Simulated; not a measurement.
# YN, PBE: a self-consistent calculation at fixed positions

Program: an electronic-structure code (development build), plane waves with its own PAW datasets. The cell is a known structure type with other elements put in, then strained and with its atoms displaced. It was generated, and needn't be a real material.

## Input

Lengths are in Å, energies in eV and positions fractional. Keys for the starting density, mixing and convergence are left out.

```yaml
crystal:
  lattice:
    - [-0.028363, 2.489013, 2.484715]
    - [2.521888, -0.00643, 2.462782]
    - [2.500793, 2.445984, 0.014666]
  atoms:
    - { symbol: "Y", position: [0.038106, 0.991939, 0.962795] }
    - { symbol: "N", position: [0.500391, 0.512755, 0.515057] }
kpoints:
  mp_grid: { grid: [6, 6, 6], shift: [0.5, 0.5, 0.0] }
magnetization:
  spin_polarized: false
scf:
  occupations: { method: fermi_dirac }
  lower_state_search: "off"
hamiltonian:
  pseudopotentials: { kind: paw }
  xc: pbe
basis:
  ecutwfc: 420
```

## Result

- Free energy: -4236.0289 eV per cell, -2118.0145 eV per atom (its zero depends on the PAW datasets)
- Energy extrapolated to zero smearing: -4236.0289 eV per cell
- Valence electrons: 16
- k-points at the start of the run: 108
- Spin: not polarised

Electrons near each atom are the smooth valence density's integral over a sphere (radii in Å: Y 1.40, N 1.02). The spheres may overlap, only waves up to 11 Å⁻¹ are summed, and the values aren't ionic charges.

| Atom | Electrons |
|---|---|
| Y 1 | 8.99 |
| N 2 | 4.80 |

Long-wave Fourier components of the smooth valence density, as its integral over the cell times exp(-iG·r), in electrons:

| h k l | d, Å | Re | Im |
|---|---|---|---|
| 1 0 0 | 2.908 | 1.52 | -1.21 |
| 0 1 0 | 2.873 | 1.64 | 0.53 |
| 1 1 1 | 2.865 | 1.68 | 0.83 |
| 0 0 1 | 2.841 | 1.49 | 1.48 |
| 0 1 1 | 2.525 | 7.01 | 0.64 |
| 1 0 1 | 2.470 | 6.99 | -0.31 |
| 1 1 0 | 2.466 | 6.91 | -1.00 |
| 1 -1 0 | 1.784 | 3.64 | -0.50 |
| 1 0 -1 | 1.767 | 3.41 | -0.82 |
| 1 2 1 | 1.762 | 3.56 | -0.19 |
| 2 1 1 | 1.758 | 3.54 | -0.67 |
| 1 1 2 | 1.749 | 3.42 | 0.16 |
| 0 1 -1 | 1.732 | 3.43 | -0.34 |
| 1 -1 -1 | 1.528 | 0.18 | -0.87 |

This state isn't known to be the ground state.
